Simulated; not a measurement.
# Rb2TeCl6, r2SCAN: a self-consistent calculation at fixed positions

Program: an electronic-structure code (development build), plane waves with its own PAW datasets. The cell is a slab in vacuum. It was generated, and needn't be a real material.

## Input

Lengths are in Å, energies in eV and positions fractional. Keys for the starting density, mixing and convergence are left out.

```yaml
crystal:
  lattice:
    - [7.212585, 0.0, 0.0]
    - [3.536852, -6.324317, 0.0]
    - [0.0, 0.0, 21.53407188]
  atoms:
    - { symbol: Rb, position: [0.375774, 0.375191, 0.46523265] }
    - { symbol: Rb, position: [0.045694, 0.051763, 0.60354405] }
    - { symbol: Te, position: [0.04609, 0.043802, 0.3947233] }
    - { symbol: Cl, position: [0.539237, 0.530439, 0.60429262] }
    - { symbol: Cl, position: [0.354313, 0.888379, 0.46403988] }
    - { symbol: Cl, position: [0.874066, 0.888105, 0.46340798] }
    - { symbol: Cl, position: [0.065055, 0.532035, 0.60510061] }
    - { symbol: Cl, position: [0.885427, 0.362338, 0.46168911] }
    - { symbol: Cl, position: [0.549977, 0.054767, 0.6052767] }
kpoints:
  mp_grid: { grid: [3, 3, 1], shift: [0.0, 0.0, 0.0] }
magnetization:
  spin_polarized: false
scf:
  occupations: { method: fermi_dirac }
  lower_state_search: "off"
hamiltonian:
  pseudopotentials: { kind: paw }
  xc: r2scan
efield:
  axis: 3
  dipole_correction: true
  amplitude: -0.216
basis:
  ecutwfc: 500
```

## Result

- Free energy: -20059.0473 eV per cell, -2228.7830 eV per atom (its zero depends on the PAW datasets)
- Energy extrapolated to zero smearing: -20058.8485 eV per cell
- Valence electrons: 76
- k-points at the start of the run: 5
- Spin: not polarised

Electrons near each atom are the smooth valence density's integral over a sphere (radii in Å: Rb 1.40, Te 1.40, Cl 1.28). The spheres may overlap, only waves up to 11 Å⁻¹ are summed, and the values aren't ionic charges.

| Atom | Electrons |
|---|---|
| Rb 1 | 7.43 |
| Rb 2 | 7.43 |
| Te 3 | 13.91 |
| Cl 4 | 6.01 |
| Cl 5 | 6.14 |
| Cl 6 | 6.13 |
| Cl 7 | 6.02 |
| Cl 8 | 6.13 |
| Cl 9 | 6.02 |

Long-wave Fourier components of the smooth valence density, as the integral over the cell of the density times exp(-iG·r), in electrons:

| h k l | d, Å | Re | Im |
|---|---|---|---|
| 0 0 1 | 21.534 | -64.7 | 1.99 |
| 0 0 2 | 10.767 | 36.3 | -0.64 |
| 0 0 3 | 7.178 | -4.31 | -5.04 |
| 0 1 0 | 6.324 | 13.8 | -7.47 |
| 1 0 0 | 6.295 | 13.8 | -6.44 |
| 1 1 0 | 6.236 | 13.7 | -5.57 |
| 0 1 1 | 6.068 | -12.4 | -1.66 |
| 0 1 -1 | 6.068 | -9.40 | 14.0 |
| 1 0 1 | 6.042 | -12.7 | -2.44 |
| 1 0 -1 | 6.042 | -8.82 | 13.1 |
| 1 1 1 | 5.990 | -15.7 | -2.20 |
| 1 1 -1 | 5.990 | -6.21 | 10.5 |
| 0 1 2 | 5.453 | 5.91 | 8.98 |
| 0 1 -2 | 5.453 | 1.12 | -14.9 |

This state isn't known to be the ground state.
